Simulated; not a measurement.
# H4P2O8Cs2, PBE: a self-consistent calculation at fixed positions

Program: an electronic-structure code (development build), plane waves with its own PAW datasets. The cell is disordered. It was generated, and needn't be a real material.

## Input

Lengths are in Å, energies in eV and positions fractional. Keys for the starting density, mixing and convergence are left out.

```yaml
crystal:
  lattice:
    - [5.887158, -0.408575, -0.592542]
    - [0.301263, 5.958037, 1.485877]
    - [0.714521, -0.100325, 7.435285]
  atoms:
    - { symbol: H, position: [0.34698, 0.838968, 0.529156] }
    - { symbol: H, position: [0.999749, 0.84053, 0.183814] }
    - { symbol: P, position: [0.6966, 0.92579, 0.946609] }
    - { symbol: P, position: [0.304331, 0.094123, 0.641072] }
    - { symbol: H, position: [0.119803, 0.759403, 0.04446] }
    - { symbol: H, position: [0.487381, 0.918029, 0.286028] }
    - { symbol: O, position: [0.937332, 0.548562, 0.683953] }
    - { symbol: O, position: [0.123265, 0.779624, 0.747068] }
    - { symbol: O, position: [0.726962, 0.771528, 0.250014] }
    - { symbol: O, position: [0.307606, 0.453527, 0.39472] }
    - { symbol: Cs, position: [0.805804, 0.212244, 0.434204] }
    - { symbol: Cs, position: [0.307398, 0.341253, 0.997521] }
    - { symbol: O, position: [0.216998, 0.804262, 0.335063] }
    - { symbol: O, position: [0.388594, 0.80123, 0.115101] }
    - { symbol: O, position: [0.793429, 0.286756, 0.842386] }
    - { symbol: O, position: [0.612338, 0.570896, 0.634566] }
kpoints:
  mp_grid: { grid: [3, 3, 3], shift: [0.0, 0.5, 0.0] }
magnetization:
  spin_polarized: false
scf:
  occupations: { method: fermi_dirac }
  lower_state_search: "off"
hamiltonian:
  pseudopotentials: { kind: paw }
  xc: pbe
basis:
  ecutwfc: 420
```

## Result

- Free energy: -17424.9987 eV per cell, -1089.0624 eV per atom (its zero depends on the PAW datasets)
- Energy extrapolated to zero smearing: -17424.8016 eV per cell
- Valence electrons: 80
- k-points at the start of the run: 14
- Spin: not polarised

Electrons near each atom are the smooth valence density's integral over a sphere (radii in Å: H 0.66, P 1.39, O 0.95, Cs 1.40). The spheres may overlap, only waves up to 11 Å⁻¹ are summed, and the values aren't ionic charges.

| Atom | Electrons |
|---|---|
| H 1 | 0.44 |
| H 2 | 0.44 |
| P 3 | 3.80 |
| P 4 | 3.89 |
| H 5 | 0.45 |
| H 6 | 0.40 |
| O 7 | 5.16 |
| O 8 | 5.29 |
| O 9 | 5.30 |
| O 10 | 5.21 |
| Cs 11 | 6.69 |
| Cs 12 | 6.69 |
| O 13 | 5.27 |
| O 14 | 5.31 |
| O 15 | 5.29 |
| O 16 | 5.17 |

Long-wave Fourier components of the smooth valence density, as its integral over the cell times exp(-iG·r), in electrons:

| h k l | d, Å | Re | Im |
|---|---|---|---|
| 0 0 1 | 7.266 | -4.29 | 2.08 |
| 0 1 0 | 5.974 | -5.68 | 8.95 |
| 1 0 0 | 5.926 | -1.93 | -2.83 |
| 0 1 1 | 5.252 | 13.2 | -6.50 |
| 1 0 1 | 4.607 | -9.23 | 6.50 |
| 1 0 -1 | 4.578 | 2.99 | -9.14 |
| 1 -1 0 | 4.300 | -7.05 | -0.07 |
| 0 1 -1 | 4.165 | -2.12 | 6.81 |
| 1 1 0 | 4.120 | 6.28 | -1.34 |
| 1 -1 -1 | 3.996 | -12.3 | 8.91 |
| 1 1 1 | 3.868 | -1.90 | 2.99 |
| 0 0 2 | 3.633 | -7.38 | 1.93 |
| 0 1 2 | 3.484 | 11.2 | -13.3 |
| 1 -1 1 | 3.462 | 11.6 | -1.10 |

This state isn't known to be the ground state.
